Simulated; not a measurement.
# HfGaNi2, a composed functional: a self-consistent calculation at fixed positions

Program: an electronic-structure code (development build), plane waves with its own PAW datasets. The cell is a known structure type with other elements put in, then strained and with its atoms displaced. It was generated, and needn't be a real material.

## Input

Lengths are in Å, energies in eV and positions fractional. Keys for the starting density, mixing and convergence are left out.

```yaml
crystal:
  lattice:
    - [-0.083557, 3.054777, 3.115643]
    - [3.103336, -0.05576, 3.087846]
    - [3.063614, 2.987257, -0.016038]
  atoms:
    - { symbol: Hf, position: [0.433746, 0.540274, 0.523063] }
    - { symbol: Ga, position: [0.02934, 0.976639, 0.981895] }
    - { symbol: Ni, position: [0.299236, 0.247775, 0.249367] }
    - { symbol: Ni, position: [0.716832, 0.762007, 0.770866] }
kpoints:
  mp_grid: { grid: [3, 3, 3], shift: [0, 0, 0] }
magnetization:
  spin_polarized: false
scf:
  occupations: { method: fermi_dirac }
hamiltonian:
  pseudopotentials: { kind: paw }
  xc:
    exchange: hjs_pbesol
    correlation: pbesol
    exx: { coeff: 0.168, omega: 0.194 }
basis:
  ecutwfc: 420
```

## Result

The hybrid ran on the mesh above. Its free energy and density were then corrected to a 5×5×5 mesh, by adding the change that a PBEsol run showed between the two meshes.

- Free energy: -30993.0755 eV per cell, -7748.2689 eV per atom (its zero depends on the PAW datasets)
- Valence electrons: 75
- k-points at the start of the run: 14
- Spin: not polarised

Electrons near each atom are the smooth valence density's integral over a sphere (radii in Å: Hf 1.40, Ga 1.40, Ni 1.38). The spheres may overlap, only waves up to 11 Å⁻¹ are summed, and the values aren't ionic charges.

| Atom | Electrons |
|---|---|
| Hf 1 | 24.10 |
| Ga 2 | 12.21 |
| Ni 3 | 17.85 |
| Ni 4 | 17.80 |

Long-wave Fourier components of the smooth valence density, as the integral over the cell of the density times exp(-iG·r), in electrons:

| h k l | d, Å | Re | Im |
|---|---|---|---|
| 1 0 0 | 3.641 | -15.5 | -9.33 |
| 0 1 0 | 3.599 | -7.50 | 6.27 |
| 0 0 1 | 3.536 | -7.11 | 3.77 |
| 1 1 1 | 3.513 | -4.97 | -0.23 |
| 0 1 1 | 3.123 | -2.22 | -1.90 |
| 1 1 0 | 3.110 | -0.31 | 4.77 |
| 1 0 1 | 3.047 | -0.86 | 7.17 |
| 1 -1 0 | 2.226 | 39.5 | 5.57 |
| 1 0 -1 | 2.219 | 40.2 | 5.30 |
| 1 2 1 | 2.188 | 42.2 | -5.37 |
| 2 1 1 | 2.180 | 39.7 | 0.79 |
| 0 1 -1 | 2.173 | 42.9 | -0.45 |
| 1 1 2 | 2.139 | 41.6 | -4.83 |
| 1 -1 -1 | 1.907 | 5.38 | -10.9 |

This state isn't known to be the ground state. Spin polarisation was switched off, and a magnetic state may lie much lower.
